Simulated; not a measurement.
# Ca4Ir4O12, r2SCAN: a self-consistent calculation at fixed positions

Program: an electronic-structure code (development build), plane waves with its own PAW datasets. The cell is strained, with displaced atoms. It was generated, and needn't be a real material.

## Input

Lengths are in Å, energies in eV and positions fractional. Keys for the starting density, mixing and convergence are left out.

```yaml
crystal:
  lattice:
    - [6.304034, 0.007425, -0.011616]
    - [1.57019, -4.933995, 0.010396]
    - [0.013475, 0.019687, -7.265577]
  atoms:
    - { symbol: Ca, position: [0.374512, 0.503743, 0.745391] }
    - { symbol: Ca, position: [0.87019, 0.504761, 0.752604] }
    - { symbol: Ca, position: [0.13138, 0.498304, 0.251284] }
    - { symbol: Ca, position: [0.62251, 0.499752, 0.248268] }
    - { symbol: Ir, position: [0.997047, 0.997753, 0.99385] }
    - { symbol: Ir, position: [0.496432, 0.006405, 0.00099] }
    - { symbol: Ir, position: [0.998438, 0.002021, 0.493341] }
    - { symbol: Ir, position: [0.500792, 0.009914, 0.503035] }
    - { symbol: O, position: [0.042071, 0.840184, 0.751414] }
    - { symbol: O, position: [0.533295, 0.857809, 0.751566] }
    - { symbol: O, position: [0.462852, 0.157343, 0.248862] }
    - { symbol: O, position: [0.961047, 0.158389, 0.254801] }
    - { symbol: O, position: [0.185667, 0.270729, 0.558639] }
    - { symbol: O, position: [0.682281, 0.269839, 0.555605] }
    - { symbol: O, position: [0.316324, 0.722264, 0.051068] }
    - { symbol: O, position: [0.815162, 0.738261, 0.053575] }
    - { symbol: O, position: [0.313525, 0.736631, 0.450313] }
    - { symbol: O, position: [0.817234, 0.737714, 0.442558] }
    - { symbol: O, position: [0.178067, 0.270924, 0.941177] }
    - { symbol: O, position: [0.683012, 0.270477, 0.947525] }
kpoints:
  mp_grid: { grid: [3, 4, 3], shift: [0.5, 0.5, 0.5] }
magnetization:
  spin_polarized: false
scf:
  occupations: { method: fermi_dirac }
  lower_state_search: "off"
hamiltonian:
  pseudopotentials: { kind: paw }
  xc: r2scan
basis:
  ecutwfc: 500
```

## Result

- Free energy: -61910.5718 eV per cell, -3095.5286 eV per atom (its zero depends on the PAW datasets)
- Energy extrapolated to zero smearing: -61910.4021 eV per cell
- Valence electrons: 180
- k-points at the start of the run: 18
- Spin: not polarised

Electrons near each atom are the smooth valence density's integral over a sphere (radii in Å: Ca 1.40, Ir 1.40, O 0.95). The spheres may overlap, only waves up to 11 Å⁻¹ are summed, and the values aren't ionic charges.

| Atom | Electrons |
|---|---|
| Ca 1 | 8.68 |
| Ca 2 | 8.64 |
| Ca 3 | 8.65 |
| Ca 4 | 8.65 |
| Ir 5 | 16.26 |
| Ir 6 | 16.28 |
| Ir 7 | 16.30 |
| Ir 8 | 16.29 |
| O 9 | 5.79 |
| O 10 | 5.80 |
| O 11 | 5.80 |
| O 12 | 5.79 |
| O 13 | 5.69 |
| O 14 | 5.72 |
| O 15 | 5.68 |
| O 16 | 5.70 |
| O 17 | 5.70 |
| O 18 | 5.70 |
| O 19 | 5.68 |
| O 20 | 5.70 |

Long-wave Fourier components of the smooth valence density, as its integral over the cell times exp(-iG·r), in electrons:

| h k l | d, Å | Re | Im |
|---|---|---|---|
| 0 0 1 | 7.266 | -0.03 | 0.62 |
| 1 0 0 | 6.009 | -0.45 | -0.30 |
| 0 1 0 | 4.936 | 30.4 | -1.27 |
| 1 0 1 | 4.642 | 0.50 | 0.18 |
| 1 0 -1 | 4.619 | -0.42 | 0.43 |
| 1 1 0 | 4.547 | 0.43 | 2.51 |
| 0 1 -1 | 4.093 | 3.15 | 0.49 |
| 0 1 1 | 4.073 | -3.90 | 0.96 |
| 1 1 -1 | 3.856 | -0.60 | 0.27 |
| 1 1 1 | 3.853 | 0.32 | -0.82 |
| 0 0 2 | 3.633 | 30.4 | 1.43 |
| 1 -1 0 | 3.350 | -0.17 | -0.67 |
| 1 0 2 | 3.116 | -0.30 | 3.78 |
| 1 0 -2 | 3.102 | 0.59 | -2.97 |

This state isn't known to be the ground state.
